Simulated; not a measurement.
# Ru2PrSn2, PBE +U: a self-consistent calculation at fixed positions

Program: an electronic-structure code (development build), plane waves with its own PAW datasets. The cell is a known structure type with other elements put in, then strained and with its atoms displaced. It was generated, and needn't be a real material.

## Input

Lengths are in Å, energies in eV and positions fractional. Keys for the starting density, mixing and convergence are left out.

```yaml
crystal:
  lattice:
    - [-0.096408, 4.486928, -0.092277]
    - [4.397227, -0.096408, 0.049032]
    - [2.092774, 2.303728, -5.258029]
  atoms:
    - { symbol: Ru, position: [0.748596, 0.261996, 0.464338] }
    - { symbol: Ru, position: [0.210191, 0.732411, 0.58588] }
    - { symbol: Pr, position: [0.020584, 0.043135, 0.955823] }
    - { symbol: Sn, position: [0.337273, 0.313209, 0.270978] }
    - { symbol: Sn, position: [0.615866, 0.670261, 0.752234] }
kpoints:
  mp_grid: { grid: [5, 5, 4], shift: [0.0, 0.0, 0.0] }
magnetization:
  spin_polarized: true
scf:
  occupations: { method: fermi_dirac }
hamiltonian:
  pseudopotentials: { kind: paw }
  xc: pbe
  hubbard:
    projectors: all-electron-ortho-atomic
    sites: [{ species: Pr, l: f, u: 7.56, j: 0.46 }]
basis:
  ecutwfc: 420
```

## Result

- Free energy: -30739.4522 eV per cell, -6147.8904 eV per atom (its zero depends on the PAW datasets)
- Energy extrapolated to zero smearing: -30739.4074 eV per cell
- Valence electrons: 73
- k-points at the start of the run: 51
- Spin: collinear
- Total spin moment of the cell: about 2.1 μB

Electrons near each atom are the smooth valence density's integral over a sphere (radii in Å: Ru 1.40, Pr 1.40, Sn 1.40). The spheres may overlap, only waves up to 11 Å⁻¹ are summed, and the values aren't ionic charges. The spin moments are the program's own, from other spheres that don't overlap.

| Atom | Electrons | Spin moment, μB |
|---|---|---|
| Ru 1 | 15.33 | -0.01 |
| Ru 2 | 15.46 | -0.03 |
| Pr 3 | 10.42 | 1.99 |
| Sn 4 | 12.72 | 0.00 |
| Sn 5 | 12.86 | 0.00 |

Eigenvalues of the Hubbard occupation matrices (spin up; spin down):

- Pr 3 4f: 0.00 0.01 0.01 0.01 0.01 1.00 1.00; 0.00 0.00 0.00 0.00 0.01 0.01 0.01

Long-wave Fourier components of the smooth valence density, as its integral over the cell times exp(-iG·r), in electrons:

| h k l | d, Å | Re | Im |
|---|---|---|---|
| 0 0 1 | 5.232 | -16.9 | 6.66 |
| 1 0 1 | 4.181 | -0.57 | -0.10 |
| 0 1 0 | 4.081 | -3.48 | -2.62 |
| 1 0 0 | 4.060 | -2.08 | -2.55 |
| 0 1 1 | 4.021 | -16.7 | 1.38 |
| 1 -1 0 | 3.206 | 2.21 | 0.15 |
| 1 1 1 | 3.072 | 1.56 | 1.48 |
| 1 0 2 | 2.808 | 5.02 | 4.15 |
| 1 -1 1 | 2.789 | 16.9 | 1.11 |
| 0 1 -1 | 2.760 | 26.0 | 0.62 |
| 0 1 2 | 2.704 | 22.8 | -2.66 |
| 1 0 -1 | 2.700 | 7.87 | -1.66 |
| 1 -1 -1 | 2.682 | 22.6 | 4.06 |
| 1 1 2 | 2.665 | 23.3 | -1.54 |

This state isn't known to be the ground state. An open f shell has many self-consistent states, and a run often ends in a higher one.
